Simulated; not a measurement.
# GeRu, PBE with spin-orbit coupling: a self-consistent calculation at fixed positions

Program: an electronic-structure code (development build), plane waves with its own PAW datasets. The cell is a known structure type with other elements put in, at an estimated volume. It was generated, and needn't be a real material.

## Input

Lengths are in Å, energies in eV and positions fractional. Keys for the starting density, mixing and convergence are left out.

```yaml
crystal:
  lattice:
    - [0.0, 2.54270945, 2.54270945]
    - [2.54270945, 0.0, 2.54270945]
    - [2.54270945, 2.54270945, 0.0]
  atoms:
    - { symbol: Ge, position: [0.0, 0.0, 0.0] }
    - { symbol: Ru, position: [0.5, 0.5, 0.5], spin: 2, spin_axis: [0.70711, 0.70711, 0.0] }
kpoints:
  mp_grid: { grid: [6, 6, 6], shift: [0.0, 0.0, 0.0] }
magnetization:
  noncollinear: true
  spin_orbit: true
scf:
  occupations: { method: gaussian, width: 0.0121 }
hamiltonian:
  pseudopotentials: { kind: paw_fr }
  xc: pbe
basis:
  ecutwfc: 420
```

## Result

- Free energy: -10174.8682 eV per cell, -5087.4341 eV per atom (its zero depends on the PAW datasets)
- Energy extrapolated to zero smearing: -10174.8681 eV per cell
- Valence electrons: 30
- k-points at the start of the run: 46
- Spin: spinor wavefunctions
- Total spin moment of the cell: about (0.0, 0.0, 0.0) μB

Electrons near each atom are the smooth valence density's integral over a sphere (radii in Å: Ge 1.40, Ru 1.40). The spheres may overlap, only waves up to 11 Å⁻¹ are summed, and the values aren't ionic charges. The spin moments are the program's own, under a smooth weight round each atom that overlaps its neighbours', so an atom can show some of a neighbour's spin and they needn't add up to the total.

| Atom | Electrons | Spin moment (x, y, z), μB |
|---|---|---|
| Ge 1 | 13.16 | 0.00, 0.00, 0.00 |
| Ru 2 | 15.22 | 0.01, 0.01, 0.00 |

Long-wave Fourier components of the smooth valence density, as the integral over the cell of the density times exp(-iG·r), in electrons:

| h k l | d, Å | Re | Im |
|---|---|---|---|
| 0 0 1 | 2.936 | 0.02 | 0.00 |
| 0 1 0 | 2.936 | 0.02 | 0.00 |
| 1 0 0 | 2.936 | 0.02 | 0.00 |
| 1 1 1 | 2.936 | 0.02 | 0.00 |
| 0 1 1 | 2.543 | 16.8 | 0.00 |
| 1 0 1 | 2.543 | 16.8 | 0.00 |
| 1 1 0 | 2.543 | 16.8 | 0.00 |
| 0 1 -1 | 1.798 | 11.5 | 0.00 |
| 1 0 -1 | 1.798 | 11.5 | 0.00 |
| 1 1 2 | 1.798 | 11.5 | 0.00 |
| 1 2 1 | 1.798 | 11.5 | 0.00 |
| 1 -1 0 | 1.798 | 11.5 | 0.00 |
| 2 1 1 | 1.798 | 11.5 | 0.00 |
| 0 1 2 | 1.533 | 2.44 | 0.00 |

This state isn't known to be the ground state.
